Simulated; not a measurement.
# F6KRb2Bi, PBE: a self-consistent calculation at fixed positions

Program: an electronic-structure code (development build), plane waves with its own PAW datasets. The cell is strained, with displaced atoms. It was generated, and needn't be a real material.

## Input

Lengths are in Å, energies in eV and positions fractional. Keys for the starting density, mixing and convergence are left out.

```yaml
crystal:
  lattice:
    - [0.094191, 4.608145, 4.86801]
    - [4.804369, -0.020618, 4.98282]
    - [4.804637, 4.723223, -0.020886]
  atoms:
    - { symbol: F, position: [0.763231, 0.247632, 0.236535] }
    - { symbol: F, position: [0.231821, 0.767257, 0.233375] }
    - { symbol: F, position: [0.240469, 0.759637, 0.761852] }
    - { symbol: F, position: [0.764674, 0.239928, 0.766844] }
    - { symbol: F, position: [0.230401, 0.235604, 0.76752] }
    - { symbol: F, position: [0.771719, 0.762514, 0.230941] }
    - { symbol: K, position: [0.493074, 0.504964, 0.504273] }
    - { symbol: Rb, position: [0.247571, 0.247306, 0.250275] }
    - { symbol: Rb, position: [0.752873, 0.745028, 0.747294] }
    - { symbol: Bi, position: [7.6e-05, 0.996023, 0.996834] }
kpoints:
  mp_grid: { grid: [4, 3, 3], shift: [0.0, 0.0, 0.5] }
magnetization:
  spin_polarized: false
scf:
  occupations: { method: fermi_dirac }
  lower_state_search: "off"
hamiltonian:
  pseudopotentials: { kind: paw }
  xc: pbe
basis:
  ecutwfc: 420
```

## Result

- Free energy: -25328.6798 eV per cell, -2532.8680 eV per atom (its zero depends on the PAW datasets)
- Energy extrapolated to zero smearing: -25328.6798 eV per cell
- Valence electrons: 84
- k-points at the start of the run: 19
- Spin: not polarised

Electrons near each atom are the smooth valence density's integral over a sphere (radii in Å: F 0.96, K 1.40, Rb 1.40, Bi 1.40). The spheres may overlap, only waves up to 11 Å⁻¹ are summed, and the values aren't ionic charges.

| Atom | Electrons |
|---|---|
| F 1 | 6.67 |
| F 2 | 6.70 |
| F 3 | 6.69 |
| F 4 | 6.70 |
| F 5 | 6.67 |
| F 6 | 6.67 |
| K 7 | 7.92 |
| Rb 8 | 7.42 |
| Rb 9 | 7.42 |
| Bi 10 | 12.67 |

Long-wave Fourier components of the smooth valence density, as its integral over the cell times exp(-iG·r), in electrons:

| h k l | d, Å | Re | Im |
|---|---|---|---|
| 0 0 1 | 5.580 | 8.36 | 0.41 |
| 0 1 0 | 5.574 | 7.14 | 0.45 |
| 1 1 1 | 5.547 | 8.02 | 0.55 |
| 1 0 0 | 5.402 | 8.68 | -0.31 |
| 1 1 0 | 4.934 | 18.8 | -0.54 |
| 0 1 1 | 4.756 | 18.4 | -0.24 |
| 1 0 1 | 4.674 | 18.6 | 0.00 |
| 1 2 1 | 3.458 | 12.7 | 0.97 |
| 0 1 -1 | 3.442 | 12.9 | 0.09 |
| 1 0 -1 | 3.391 | 12.7 | 0.60 |
| 1 1 2 | 3.368 | 12.5 | 1.23 |
| 2 1 1 | 3.346 | 12.6 | 0.38 |
| 1 -1 0 | 3.300 | 12.0 | -0.70 |
| 1 2 0 | 2.985 | 0.25 | 0.44 |

This state isn't known to be the ground state.
